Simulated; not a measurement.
# BaMg2Li2Si2, r2SCANh: a self-consistent calculation at fixed positions

Program: an electronic-structure code (development build), plane waves with its own PAW datasets. The cell is a known structure type with other elements put in, at an estimated volume. It was generated, and needn't be a real material.

## Input

Lengths are in Å, energies in eV and positions fractional. Keys for the starting density, mixing and convergence are left out.

```yaml
crystal:
  lattice:
    - [4.538255, 0.0, 0.0]
    - [-2.269127, 3.930245, 0.0]
    - [0.0, -2.62016, 8.583311]
  atoms:
    - { symbol: Ba, position: [0.0, 0.0, 0.0] }
    - { symbol: Mg, position: [0.86435, 0.7287, 0.59305] }
    - { symbol: Mg, position: [0.13565, 0.2713, 0.40695] }
    - { symbol: Li, position: [0.4296, 0.8592, 0.2888] }
    - { symbol: Li, position: [0.5704, 0.1408, 0.7112] }
    - { symbol: Si, position: [0.75706, 0.51412, 0.27118] }
    - { symbol: Si, position: [0.24294, 0.48588, 0.72882] }
kpoints:
  mp_grid: { grid: [3, 3, 1], shift: [0, 0, 0] }
magnetization:
  spin_polarized: false
scf:
  occupations: { method: methfessel_paxton, width: 0.1901 }
hamiltonian:
  pseudopotentials: { kind: paw }
  xc: r2scanh
basis:
  ecutwfc: 500
```

## Result

The hybrid ran on the mesh above. Its free energy and density were then corrected to a 5×5×2 mesh, by adding the change that an r2SCAN run showed between the two meshes.

- Free energy: -11508.0443 eV per cell, -1644.0063 eV per atom (its zero depends on the PAW datasets)
- Valence electrons: 44
- k-points at the start of the run: 4
- Spin: not polarised

Electrons near each atom are the smooth valence density's integral over a sphere (radii in Å: Ba 1.40, Mg 1.40, Li 1.40, Si 1.40). The spheres may overlap, only waves up to 11 Å⁻¹ are summed, and the values aren't ionic charges.

| Atom | Electrons |
|---|---|
| Ba 1 | 7.34 |
| Mg 2 | 8.95 |
| Mg 3 | 8.95 |
| Li 4 | 2.82 |
| Li 5 | 2.82 |
| Si 6 | 3.24 |
| Si 7 | 3.24 |

Long-wave Fourier components of the smooth valence density, as its integral over the cell times exp(-iG·r), in electrons:

| h k l | d, Å | Re | Im |
|---|---|---|---|
| 0 0 1 | 8.583 | -9.47 | 0.00 |
| 0 0 2 | 4.292 | 3.35 | 0.00 |
| 0 1 -1 | 3.885 | 11.8 | 0.00 |
| 1 -1 0 | 3.885 | 11.8 | 0.00 |
| 1 0 0 | 3.885 | 11.8 | 0.00 |
| 0 1 0 | 3.759 | 1.56 | 0.00 |
| 1 0 -1 | 3.759 | 1.56 | 0.00 |
| 1 -1 1 | 3.759 | 1.56 | 0.00 |
| 0 1 -2 | 3.354 | -8.00 | 0.00 |
| 1 -1 -1 | 3.354 | -7.99 | 0.00 |
| 1 0 1 | 3.354 | -7.99 | 0.00 |
| 0 1 1 | 3.124 | 0.19 | 0.00 |
| 1 0 -2 | 3.124 | 0.19 | 0.00 |
| 1 -1 2 | 3.124 | 0.19 | 0.00 |

This state isn't known to be the ground state.
